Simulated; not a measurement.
# Ni4Si2O8, r2SCAN: a self-consistent calculation at fixed positions

Program: an electronic-structure code (development build), plane waves with its own PAW datasets. The cell matches entry 9005817 of the Crystallography Open Database, at 1.023 times its volume per atom.

## Input

Lengths are in Å, energies in eV and positions fractional. Keys for the starting density, mixing and convergence are left out.

```yaml
crystal:
  lattice:
    - [0.0, 4.05316399, 4.05316399]
    - [4.05316399, 0.0, 4.05316399]
    - [4.05316399, 4.05316399, 0.0]
  atoms:
    - { symbol: Ni, position: [0.625, 0.625, 0.625] }
    - { symbol: Ni, position: [0.125, 0.625, 0.625] }
    - { symbol: Ni, position: [0.625, 0.625, 0.125] }
    - { symbol: Ni, position: [0.625, 0.125, 0.625] }
    - { symbol: Si, position: [0.0, 0.0, 0.0] }
    - { symbol: Si, position: [0.25, 0.25, 0.25] }
    - { symbol: O, position: [0.3689, 0.3689, 0.3689] }
    - { symbol: O, position: [0.3567, 0.8811, 0.8811] }
    - { symbol: O, position: [0.3689, 0.3689, 0.8933] }
    - { symbol: O, position: [0.8811, 0.3567, 0.8811] }
    - { symbol: O, position: [0.8933, 0.3689, 0.3689] }
    - { symbol: O, position: [0.8811, 0.8811, 0.8811] }
    - { symbol: O, position: [0.3689, 0.8933, 0.3689] }
    - { symbol: O, position: [0.8811, 0.8811, 0.3567] }
kpoints:
  mp_grid: { grid: [4, 4, 4], shift: [0.0, 0.0, 0.0] }
magnetization:
  spin_polarized: false
scf:
  occupations: { method: cold, width: 0.0284 }
  lower_state_search: "off"
hamiltonian:
  pseudopotentials: { kind: paw }
  xc: r2scan
basis:
  ecutwfc: 500
```

## Result

- Free energy: -29207.7987 eV per cell, -2086.2713 eV per atom (its zero depends on the PAW datasets)
- Energy extrapolated to zero smearing: -29207.7972 eV per cell
- Valence electrons: 128
- k-points at the start of the run: 8
- Spin: not polarised

Electrons near each atom are the smooth valence density's integral over a sphere (radii in Å: Ni 1.38, Si 1.40, O 0.95). The spheres may overlap, only waves up to 11 Å⁻¹ are summed, and the values aren't ionic charges.

| Atom | Electrons |
|---|---|
| Ni 1 | 17.62 |
| Ni 2 | 17.62 |
| Ni 3 | 17.62 |
| Ni 4 | 17.62 |
| Si 5 | 6.47 |
| Si 6 | 6.47 |
| O 7 | 5.84 |
| O 8 | 5.84 |
| O 9 | 5.84 |
| O 10 | 5.84 |
| O 11 | 5.84 |
| O 12 | 5.84 |
| O 13 | 5.84 |
| O 14 | 5.84 |

Long-wave Fourier components of the smooth valence density, as its integral over the cell times exp(-iG·r), in electrons:

| h k l | d, Å | Re | Im |
|---|---|---|---|
| 0 0 1 | 4.680 | -18.3 | 18.3 |
| 0 1 0 | 4.680 | -18.3 | 18.3 |
| 1 0 0 | 4.680 | -18.3 | 18.3 |
| 1 1 1 | 4.680 | -18.3 | -18.3 |
| 0 1 -1 | 2.866 | 1.68 | 0.00 |
| 1 0 -1 | 2.866 | 1.68 | 0.00 |
| 1 1 2 | 2.866 | 1.68 | 0.00 |
| 1 2 1 | 2.866 | 1.68 | 0.00 |
| 1 -1 0 | 2.866 | 1.68 | 0.00 |
| 2 1 1 | 2.866 | 1.68 | 0.00 |
| 0 1 2 | 2.444 | 18.0 | 18.0 |
| 0 2 1 | 2.444 | 18.0 | 18.0 |
| 1 0 2 | 2.444 | 18.0 | 18.0 |
| 1 1 -1 | 2.444 | 18.0 | -18.0 |

This state isn't known to be the ground state.
